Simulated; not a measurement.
# B2I6Ge, PBE: a self-consistent calculation at fixed positions

Program: an electronic-structure code (development build), plane waves with its own PAW datasets. The cell is a crystal's, with a point defect. It was generated, and needn't be a real material.

## Input

Lengths are in Å, energies in eV and positions fractional. Keys for the starting density, mixing and convergence are left out.

```yaml
crystal:
  lattice:
    - [3.522521, 6.234582, -0.092821]
    - [-3.693511, 6.333303, -0.122433]
    - [0.030733, -0.128982, 7.453264]
  atoms:
    - { symbol: B, position: [0.651865, 0.687685, 0.270037] }
    - { symbol: B, position: [0.311067, 0.330637, 0.717061] }
    - { symbol: I, position: [0.353171, 0.943502, 0.271142] }
    - { symbol: I, position: [0.028108, 0.291132, 0.754939] }
    - { symbol: I, position: [0.613488, 0.366507, 0.238749] }
    - { symbol: I, position: [0.581691, 0.055139, 0.772063] }
    - { symbol: I, position: [0.926356, 0.723616, 0.246387] }
    - { symbol: I, position: [0.346429, 0.637598, 0.746065] }
    - { symbol: Ge, position: [0.282031, 0.431005, 0.00301] }
kpoints:
  mp_grid: { grid: [3, 3, 3], shift: [0.0, 0.5, 0.0] }
magnetization:
  spin_polarized: false
scf:
  occupations: { method: fermi_dirac }
  lower_state_search: "off"
hamiltonian:
  pseudopotentials: { kind: paw }
  xc: pbe
basis:
  ecutwfc: 420
```

## Result

- Free energy: -49680.3144 eV per cell, -5520.0349 eV per atom (its zero depends on the PAW datasets)
- Energy extrapolated to zero smearing: -49680.2430 eV per cell
- Valence electrons: 122
- k-points at the start of the run: 14
- Spin: not polarised

Electrons near each atom are the smooth valence density's integral over a sphere (radii in Å: B 1.15, I 1.40, Ge 1.40). The spheres may overlap, only waves up to 11 Å⁻¹ are summed, and the values aren't ionic charges.

| Atom | Electrons |
|---|---|
| B 1 | 2.74 |
| B 2 | 2.90 |
| I 3 | 15.21 |
| I 4 | 15.12 |
| I 5 | 15.05 |
| I 6 | 15.24 |
| I 7 | 15.14 |
| I 8 | 15.07 |
| Ge 9 | 12.81 |

Long-wave Fourier components of the smooth valence density, as its integral over the cell times exp(-iG·r), in electrons:

| h k l | d, Å | Re | Im |
|---|---|---|---|
| 0 0 1 | 7.450 | 13.6 | -0.17 |
| 0 1 0 | 6.330 | -11.5 | -4.63 |
| 1 1 0 | 6.279 | -5.23 | 11.0 |
| 1 0 0 | 6.184 | -18.4 | -15.5 |
| 1 1 -1 | 4.885 | -0.06 | 17.2 |
| 0 1 -1 | 4.882 | -30.0 | -6.26 |
| 1 0 -1 | 4.783 | -16.9 | -8.70 |
| 0 1 1 | 4.768 | 8.18 | -8.07 |
| 1 0 1 | 4.734 | 12.0 | -7.33 |
| 1 1 1 | 4.722 | -5.28 | 11.5 |
| 0 0 2 | 3.725 | -62.4 | 3.61 |
| 1 2 0 | 3.664 | -25.9 | -11.4 |
| 1 -1 0 | 3.607 | -12.0 | 4.86 |
| 2 1 0 | 3.579 | -22.8 | -8.92 |

This state isn't known to be the ground state.
